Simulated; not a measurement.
# CeB6, PBE: a self-consistent calculation at fixed positions

Program: an electronic-structure code (development build), plane waves with its own PAW datasets. The cell is strained, with displaced atoms. It was generated, and needn't be a real material.

## Input

Lengths are in Å, energies in eV and positions fractional. Keys for the starting density, mixing and convergence are left out.

```yaml
crystal:
  lattice:
    - [4.165721, -7.1e-05, 0.001484]
    - [-7.1e-05, 4.1626, 0.014544]
    - [0.001484, 0.014544, 4.151002]
  atoms:
    - { symbol: Ce, position: [0.49663, 0.50909, 0.506494] }
    - { symbol: B, position: [0.00328, 0.010465, 0.294616] }
    - { symbol: B, position: [0.00081, 0.000941, 0.708918] }
    - { symbol: B, position: [0.29621, 0.006574, 0.006942] }
    - { symbol: B, position: [0.706941, 0.998227, 0.990654] }
    - { symbol: B, position: [0.999921, 0.294446, 0.009323] }
    - { symbol: B, position: [0.99034, 0.698944, 0.991193] }
kpoints:
  mp_grid: { grid: [4, 4, 4], shift: [0.5, 0.5, 0.5] }
magnetization:
  spin_polarized: false
scf:
  occupations: { method: fermi_dirac }
  lower_state_search: "off"
hamiltonian:
  pseudopotentials: { kind: paw }
  xc: pbe
basis:
  ecutwfc: 420
```

## Result

- Free energy: -7514.5030 eV per cell, -1073.5004 eV per atom (its zero depends on the PAW datasets)
- Energy extrapolated to zero smearing: -7514.3879 eV per cell
- Valence electrons: 30
- k-points at the start of the run: 32
- Spin: not polarised

Electrons near each atom are the smooth valence density's integral over a sphere (radii in Å: Ce 1.40, B 1.15). The spheres may overlap, only waves up to 11 Å⁻¹ are summed, and the values aren't ionic charges.

| Atom | Electrons |
|---|---|
| Ce 1 | 9.27 |
| B 2 | 3.60 |
| B 3 | 3.63 |
| B 4 | 3.58 |
| B 5 | 3.63 |
| B 6 | 3.68 |
| B 7 | 3.55 |

Long-wave Fourier components of the smooth valence density, as the integral over the cell of the density times exp(-iG·r), in electrons:

| h k l | d, Å | Re | Im |
|---|---|---|---|
| 1 0 0 | 4.166 | 0.05 | -0.06 |
| 0 1 0 | 4.162 | -0.02 | 0.17 |
| 0 0 1 | 4.151 | 0.09 | 0.33 |
| 0 1 1 | 2.950 | 5.37 | -0.45 |
| 1 -1 0 | 2.945 | 5.72 | 0.42 |
| 1 1 0 | 2.944 | 5.43 | -0.34 |
| 1 0 1 | 2.941 | 5.49 | 0.02 |
| 1 0 -1 | 2.939 | 5.80 | 0.39 |
| 0 1 -1 | 2.929 | 5.79 | -0.15 |
| 1 1 1 | 2.408 | -4.93 | 0.23 |
| 1 -1 -1 | 2.407 | -4.46 | -0.35 |
| 1 -1 1 | 2.397 | -4.31 | -0.10 |
| 1 1 -1 | 2.395 | -4.29 | -0.02 |
| 2 0 0 | 2.083 | 3.31 | 0.15 |

This state isn't known to be the ground state. Spin polarisation was switched off, and a magnetic state may lie much lower.
